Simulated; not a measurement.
# Ga2, r2SCAN: a self-consistent calculation at fixed positions

Program: an electronic-structure code (development build), plane waves with its own PAW datasets. The cell is a known structure type with other elements put in, at an estimated volume. It was generated, and needn't be a real material.

## Input

Lengths are in Å, energies in eV and positions fractional. Keys for the starting density, mixing and convergence are left out.

```yaml
crystal:
  lattice:
    - [1.443769, 2.500678, 0.0]
    - [-1.443769, 2.500678, 0.0]
    - [0.0, 0.0, 4.535083]
  atoms:
    - { symbol: Ga, position: [0.33333, 0.33334, 0.25] }
    - { symbol: Ga, position: [0.66666, 0.66667, 0.75] }
kpoints:
  mp_grid: { grid: [7, 7, 4], shift: [0.0, 0.0, 0.0] }
magnetization:
  spin_polarized: false
scf:
  occupations: { method: methfessel_paxton, width: 0.056 }
  lower_state_search: "off"
hamiltonian:
  pseudopotentials: { kind: paw }
  xc: r2scan
basis:
  ecutwfc: 500
```

## Result

- Free energy: -7580.1833 eV per cell, -3790.0917 eV per atom (its zero depends on the PAW datasets)
- Energy extrapolated to zero smearing: -7580.1833 eV per cell
- Valence electrons: 26
- k-points at the start of the run: 24
- Spin: not polarised

Electrons near each atom are the smooth valence density's integral over a sphere (radii in Å: Ga 1.40). The spheres may overlap, only waves up to 11 Å⁻¹ are summed, and the values aren't ionic charges.

| Atom | Electrons |
|---|---|
| Ga 1 | 11.94 |
| Ga 2 | 11.94 |

Long-wave Fourier components of the smooth valence density, as its integral over the cell times exp(-iG·r), in electrons:

| h k l | d, Å | Re | Im |
|---|---|---|---|
| 0 1 0 | 2.501 | -8.12 | 0.00 |
| 1 0 0 | 2.501 | -8.12 | 0.00 |
| 1 1 0 | 2.501 | -8.12 | 0.00 |
| 0 0 2 | 2.268 | -15.2 | 0.00 |
| 0 1 1 | 2.190 | -12.8 | 0.00 |
| 0 1 -1 | 2.190 | 12.8 | 0.00 |
| 1 0 1 | 2.190 | -12.8 | 0.00 |
| 1 0 -1 | 2.190 | 12.8 | 0.00 |
| 1 1 1 | 2.190 | 12.8 | 0.00 |
| 1 1 -1 | 2.190 | -12.8 | 0.00 |
| 0 1 2 | 1.680 | 6.00 | 0.00 |
| 0 1 -2 | 1.680 | 6.00 | 0.00 |
| 1 0 2 | 1.680 | 6.00 | 0.00 |
| 1 0 -2 | 1.680 | 6.00 | 0.00 |

This state isn't known to be the ground state.
